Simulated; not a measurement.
# Rh4La2, PBE: a self-consistent calculation at fixed positions

Program: an electronic-structure code (development build), plane waves with its own PAW datasets. The cell matches entry 1523500 of the Crystallography Open Database, at 0.969 times its volume per atom.

## Input

Lengths are in Å, energies in eV and positions fractional. Keys for the starting density, mixing and convergence are left out.

```yaml
crystal:
  lattice:
    - [0.0, 3.783319, 3.783319]
    - [3.783319, 0.0, 3.783319]
    - [3.783319, 3.783319, 0.0]
  atoms:
    - { symbol: Rh, position: [0.625, 0.625, 0.625] }
    - { symbol: Rh, position: [0.125, 0.625, 0.625] }
    - { symbol: Rh, position: [0.625, 0.625, 0.125] }
    - { symbol: Rh, position: [0.625, 0.125, 0.625] }
    - { symbol: La, position: [0.0, 0.0, 0.0] }
    - { symbol: La, position: [0.25, 0.25, 0.25] }
kpoints:
  mp_grid: { grid: [4, 4, 4], shift: [0.0, 0.0, 0.0] }
magnetization:
  spin_polarized: false
scf:
  occupations: { method: fermi_dirac, width: 0.0395 }
  lower_state_search: "off"
hamiltonian:
  pseudopotentials: { kind: paw }
  xc: pbe
basis:
  ecutwfc: 420
```

## Result

- Free energy: -38115.5652 eV per cell, -6352.5942 eV per atom (its zero depends on the PAW datasets)
- Energy extrapolated to zero smearing: -38115.5552 eV per cell
- Valence electrons: 90
- k-points at the start of the run: 8
- Spin: not polarised

Electrons near each atom are the smooth valence density's integral over a sphere (radii in Å: Rh 1.40, La 1.40). The spheres may overlap, only waves up to 11 Å⁻¹ are summed, and the values aren't ionic charges.

| Atom | Electrons |
|---|---|
| Rh 1 | 16.43 |
| Rh 2 | 16.43 |
| Rh 3 | 16.43 |
| Rh 4 | 16.43 |
| La 5 | 8.42 |
| La 6 | 8.42 |

Long-wave Fourier components of the smooth valence density, as its integral over the cell times exp(-iG·r), in electrons:

| h k l | d, Å | Re | Im |
|---|---|---|---|
| 0 1 0 | 4.369 | -12.6 | 12.6 |
| 1 0 0 | 4.369 | -12.6 | 12.6 |
| 1 1 1 | 4.369 | -12.6 | -12.6 |
| 0 0 1 | 4.369 | -12.6 | 12.6 |
| 1 2 1 | 2.675 | 6.31 | 0.00 |
| 1 -1 0 | 2.675 | 6.31 | 0.00 |
| 2 1 1 | 2.675 | 6.31 | 0.00 |
| 0 1 -1 | 2.675 | 6.31 | 0.00 |
| 1 0 -1 | 2.675 | 6.31 | 0.00 |
| 1 1 2 | 2.675 | 6.31 | 0.00 |
| 0 2 1 | 2.281 | 13.6 | 13.6 |
| 1 2 0 | 2.281 | 13.6 | 13.6 |
| 1 -1 1 | 2.281 | 13.6 | -13.6 |
| 1 -1 -1 | 2.281 | 13.6 | 13.6 |

This state isn't known to be the ground state.
